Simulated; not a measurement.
# Hg4La, r2SCAN with spin-orbit coupling: a self-consistent calculation at fixed positions

Program: an electronic-structure code (development build), plane waves with its own PAW datasets. The cell is a crystal's, with a point defect. It was generated, and needn't be a real material.

## Input

Lengths are in Å, energies in eV and positions fractional. Keys for the starting density, mixing and convergence are left out.

```yaml
crystal:
  lattice:
    - [4.992836, 0.022041, 0.116853]
    - [-2.47733, 4.243261, -0.087822]
    - [0.171981, -0.049957, 7.218248]
  atoms:
    - { symbol: Hg, position: [0.275962, 0.604459, 0.179639] }
    - { symbol: Hg, position: [0.33304, 0.644661, 0.70973] }
    - { symbol: Hg, position: [0.63294, 0.330637, 0.229714] }
    - { symbol: Hg, position: [0.638482, 0.374149, 0.783091] }
    - { symbol: La, position: [0.011197, 0.990649, 0.464759] }
kpoints:
  mp_grid: { grid: [4, 4, 3], shift: [0.0, 0.0, 0.0] }
magnetization:
  noncollinear: true
  spin_orbit: true
scf:
  occupations: { method: methfessel_paxton, width: 0.0115 }
hamiltonian:
  pseudopotentials: { kind: paw_fr }
  xc: r2scan
basis:
  ecutwfc: 500
```

## Result

- Free energy: -61463.3828 eV per cell, -12292.6766 eV per atom (its zero depends on the PAW datasets)
- Energy extrapolated to zero smearing: -61463.3828 eV per cell
- Valence electrons: 91
- k-points at the start of the run: 26
- Spin: spinor wavefunctions, with every site's spin moment under 0.01 μB

Electrons near each atom are the smooth valence density's integral over a sphere (radii in Å: Hg 1.40, La 1.40). The spheres may overlap, only waves up to 11 Å⁻¹ are summed, and the values aren't ionic charges.

| Atom | Electrons |
|---|---|
| Hg 1 | 18.60 |
| Hg 2 | 18.68 |
| Hg 3 | 18.67 |
| Hg 4 | 18.61 |
| La 5 | 8.08 |

Long-wave Fourier components of the smooth valence density, as its integral over the cell times exp(-iG·r), in electrons:

| h k l | d, Å | Re | Im |
|---|---|---|---|
| 0 0 1 | 7.212 | 0.73 | -1.02 |
| 1 0 0 | 4.321 | -24.8 | -5.96 |
| 1 -1 0 | 4.286 | -13.6 | -2.98 |
| 0 1 0 | 4.254 | -34.3 | -2.54 |
| 1 -1 1 | 3.764 | -8.73 | 1.19 |
| 1 0 1 | 3.763 | -8.63 | -4.49 |
| 0 1 -1 | 3.687 | -5.19 | -0.72 |
| 1 0 -1 | 3.653 | -6.23 | 6.52 |
| 0 1 1 | 3.642 | -16.0 | -5.44 |
| 1 -1 -1 | 3.609 | -6.19 | -5.02 |
| 0 0 2 | 3.606 | -43.8 | -13.6 |
| 1 -1 2 | 2.826 | 30.9 | 13.6 |
| 1 0 2 | 2.816 | 8.91 | 4.18 |
| 0 1 -2 | 2.770 | 17.5 | -5.11 |

This state isn't known to be the ground state.
